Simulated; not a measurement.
# NiPbHo2, r2SCAN: a self-consistent calculation at fixed positions

Program: an electronic-structure code (development build), plane waves with its own PAW datasets. The cell is a slab in vacuum. It was generated, and needn't be a real material.

## Input

Lengths are in Å, energies in eV and positions fractional. Keys for the starting density, mixing and convergence are left out.

```yaml
crystal:
  lattice:
    - [5.309318, 0.0, 0.0]
    - [2.661256, 4.597226, 0.0]
    - [0.0, 0.0, 13.645636]
  atoms:
    - { symbol: Ni, position: [0.290338, 0.280089, 0.28137], spin: 2.0 }
    - { symbol: Pb, position: [0.630198, 0.612365, 0.117962], spin: 0.0 }
    - { symbol: Ho, position: [0.305966, 0.291861, 0.044035], spin: -4.0 }
    - { symbol: Ho, position: [0.9614, 0.960681, 0.200514], spin: 4.0 }
kpoints:
  mp_grid: { grid: [4, 4, 1], shift: [0.0, 0.0, 0.0] }
magnetization:
  spin_polarized: true
scf:
  occupations: { method: fermi_dirac }
hamiltonian:
  pseudopotentials: { kind: paw }
  xc: r2scan
basis:
  ecutwfc: 500
```

## Result

- Free energy: -40428.0492 eV per cell, -10107.0123 eV per atom (its zero depends on the PAW datasets)
- Energy extrapolated to zero smearing: -40427.9569 eV per cell
- Valence electrons: 74
- k-points at the start of the run: 10
- Spin: collinear
- Total spin moment of the cell: about 1.1 μB

Electrons near each atom are the smooth valence density's integral over a sphere (radii in Å: Ni 1.38, Pb 1.40, Ho 1.40). The spheres may overlap, only waves up to 11 Å⁻¹ are summed, and the values aren't ionic charges. The spin moments are the program's own, from other spheres that don't overlap.

| Atom | Electrons | Spin moment, μB |
|---|---|---|
| Ni 1 | 17.04 | 1.02 |
| Pb 2 | 12.20 | 0.04 |
| Ho 3 | 18.78 | -3.45 |
| Ho 4 | 18.75 | 3.51 |

Long-wave Fourier components of the smooth valence density, as the integral over the cell of the density times exp(-iG·r), in electrons:

| h k l | d, Å | Re | Im |
|---|---|---|---|
| 0 0 1 | 13.646 | 32.4 | -51.6 |
| 0 0 2 | 6.823 | -13.8 | -26.8 |
| 1 1 0 | 4.601 | -12.7 | 13.6 |
| 0 1 0 | 4.597 | 0.79 | -20.6 |
| 1 0 0 | 4.595 | -0.78 | -19.2 |
| 0 0 3 | 4.548 | 0.15 | 2.25 |
| 1 1 1 | 4.360 | 4.30 | 6.08 |
| 1 1 -1 | 4.360 | -14.8 | -0.90 |
| 0 1 1 | 4.357 | -15.5 | -11.8 |
| 0 1 -1 | 4.357 | 6.78 | -0.29 |
| 1 0 1 | 4.355 | -15.3 | -9.97 |
| 1 0 -1 | 4.355 | 5.41 | -0.08 |
| 1 1 2 | 3.814 | -11.8 | -12.0 |
| 1 1 -2 | 3.814 | -6.58 | 1.75 |

This state isn't known to be the ground state. An open f shell has many self-consistent states, and a run often ends in a higher one.
